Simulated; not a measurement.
# I6Cs2Pt, a composed functional: a self-consistent calculation at fixed positions

Program: an electronic-structure code (development build), plane waves with its own PAW datasets. The cell is strained, with displaced atoms. It was generated, and needn't be a real material.

## Input

Lengths are in Å, energies in eV and positions fractional. Keys for the starting density, mixing and convergence are left out.

```yaml
crystal:
  lattice:
    - [0.123295, 5.376469, 5.575437]
    - [5.635583, 0.010284, 5.688448]
    - [5.725833, 5.57973, -0.079966]
  atoms:
    - { symbol: I, position: [0.744508, 0.244823, 0.214834] }
    - { symbol: I, position: [0.253885, 0.78342, 0.214814] }
    - { symbol: I, position: [0.280545, 0.764071, 0.76459] }
    - { symbol: I, position: [0.750011, 0.226879, 0.768936] }
    - { symbol: I, position: [0.233921, 0.21516, 0.772766] }
    - { symbol: I, position: [0.744949, 0.757316, 0.258408] }
    - { symbol: Cs, position: [0.251985, 0.217644, 0.246654] }
    - { symbol: Cs, position: [0.743245, 0.712072, 0.779452] }
    - { symbol: Pt, position: [0.974306, 0.998912, 0.019398] }
kpoints:
  mp_grid: { grid: [2, 2, 2], shift: [0, 0, 0] }
magnetization:
  spin_polarized: false
scf:
  occupations: { method: fermi_dirac }
hamiltonian:
  pseudopotentials: { kind: paw }
  xc:
    exchange: pbe
    correlation: pbe
    exx: { coeff: 0.184, omega: 0.244 }
basis:
  ecutwfc: 420
```

## Result

The hybrid ran on the mesh above. Its free energy and density were then corrected to a 3×3×3 mesh, by adding the change that a PBE run showed between the two meshes.

- Free energy: -68978.1583 eV per cell, -7664.2398 eV per atom (its zero depends on the PAW datasets)
- Valence electrons: 138
- k-points at the start of the run: 8
- Spin: not polarised

Electrons near each atom are the smooth valence density's integral over a sphere (radii in Å: I 1.40, Cs 1.40, Pt 1.40). The spheres may overlap, only waves up to 11 Å⁻¹ are summed, and the values aren't ionic charges.

| Atom | Electrons |
|---|---|
| I 1 | 15.20 |
| I 2 | 15.16 |
| I 3 | 15.12 |
| I 4 | 15.15 |
| I 5 | 15.11 |
| I 6 | 15.12 |
| Cs 7 | 6.70 |
| Cs 8 | 6.71 |
| Pt 9 | 17.11 |

Long-wave Fourier components of the smooth valence density, as the integral over the cell of the density times exp(-iG·r), in electrons:

| h k l | d, Å | Re | Im |
|---|---|---|---|
| 0 0 1 | 6.596 | 28.4 | -1.58 |
| 1 1 1 | 6.469 | 27.9 | 0.43 |
| 0 1 0 | 6.451 | 26.7 | 0.21 |
| 1 0 0 | 6.279 | 12.6 | 2.82 |
| 1 1 0 | 5.669 | 31.2 | -9.00 |
| 0 1 1 | 5.616 | 32.0 | -4.35 |
| 1 0 1 | 5.468 | 30.5 | -0.95 |
| 0 1 -1 | 4.006 | -0.87 | -0.33 |
| 1 2 1 | 4.003 | -0.64 | 1.71 |
| 1 1 2 | 3.995 | 0.45 | -3.32 |
| 1 0 -1 | 3.976 | -2.93 | 2.59 |
| 2 1 1 | 3.869 | -5.04 | -1.20 |
| 1 -1 0 | 3.844 | -2.77 | 0.48 |
| 1 1 -1 | 3.444 | 13.4 | 1.18 |

This state isn't known to be the ground state.
